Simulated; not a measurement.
# Fe4Gd2, a composed functional: a self-consistent calculation at fixed positions

Program: an electronic-structure code (development build), plane waves with its own PAW datasets. The cell is a known structure type with other elements put in, at an estimated volume. It was generated, and needn't be a real material.

## Input

Lengths are in Å, energies in eV and positions fractional. Keys for the starting density, mixing and convergence are left out.

```yaml
crystal:
  lattice:
    - [0.0, 3.71042, 3.71042]
    - [3.71042, 0.0, 3.71042]
    - [3.71042, 3.71042, 0.0]
  atoms:
    - { symbol: Fe, position: [0.625, 0.625, 0.625] }
    - { symbol: Fe, position: [0.125, 0.625, 0.625] }
    - { symbol: Fe, position: [0.625, 0.625, 0.125] }
    - { symbol: Fe, position: [0.625, 0.125, 0.625] }
    - { symbol: Gd, position: [0.0, 0.0, 0.0] }
    - { symbol: Gd, position: [0.25, 0.25, 0.25] }
kpoints:
  mp_grid: { grid: [3, 3, 3], shift: [0, 0, 0] }
magnetization:
  spin_polarized: false
scf:
  occupations: { method: methfessel_paxton, width: 0.2296 }
hamiltonian:
  pseudopotentials: { kind: paw }
  xc:
    exchange: hjs_pbesol
    correlation: pbesol
    exx: { coeff: 0.167, omega: 0.213 }
basis:
  ecutwfc: 420
```

## Result

The hybrid ran on the mesh above. Its free energy and density were then corrected to a 4×4×4 mesh, by adding the change that a PBEsol run showed between the two meshes.

- Free energy: -36285.9994 eV per cell, -6047.6666 eV per atom (its zero depends on the PAW datasets)
- Valence electrons: 100
- Spin: not polarised

Electrons near each atom are the smooth valence density's integral over a sphere (radii in Å: Fe 1.40, Gd 1.40). The spheres may overlap, only waves up to 11 Å⁻¹ are summed, and the values aren't ionic charges.

| Atom | Electrons |
|---|---|
| Fe 1 | 15.63 |
| Fe 2 | 15.63 |
| Fe 3 | 15.63 |
| Fe 4 | 15.63 |
| Gd 5 | 15.96 |
| Gd 6 | 15.96 |

Long-wave Fourier components of the smooth valence density, as its integral over the cell times exp(-iG·r), in electrons:

| h k l | d, Å | Re | Im |
|---|---|---|---|
| 0 0 1 | 4.284 | -5.62 | 5.62 |
| 0 1 0 | 4.284 | -5.62 | 5.62 |
| 1 0 0 | 4.284 | -5.62 | 5.62 |
| 1 1 1 | 4.284 | -5.62 | -5.62 |
| 0 1 -1 | 2.624 | 18.5 | 0.00 |
| 1 0 -1 | 2.624 | 18.5 | 0.00 |
| 1 1 2 | 2.624 | 18.5 | 0.00 |
| 1 -1 0 | 2.624 | 18.5 | 0.00 |
| 1 2 1 | 2.624 | 18.5 | 0.00 |
| 2 1 1 | 2.624 | 18.5 | 0.00 |
| 1 1 -1 | 2.237 | 20.8 | -20.8 |
| 1 2 0 | 2.237 | 20.9 | 20.9 |
| 2 1 0 | 2.237 | 20.9 | 20.9 |
| 2 2 1 | 2.237 | 20.8 | -20.8 |

This state isn't known to be the ground state.
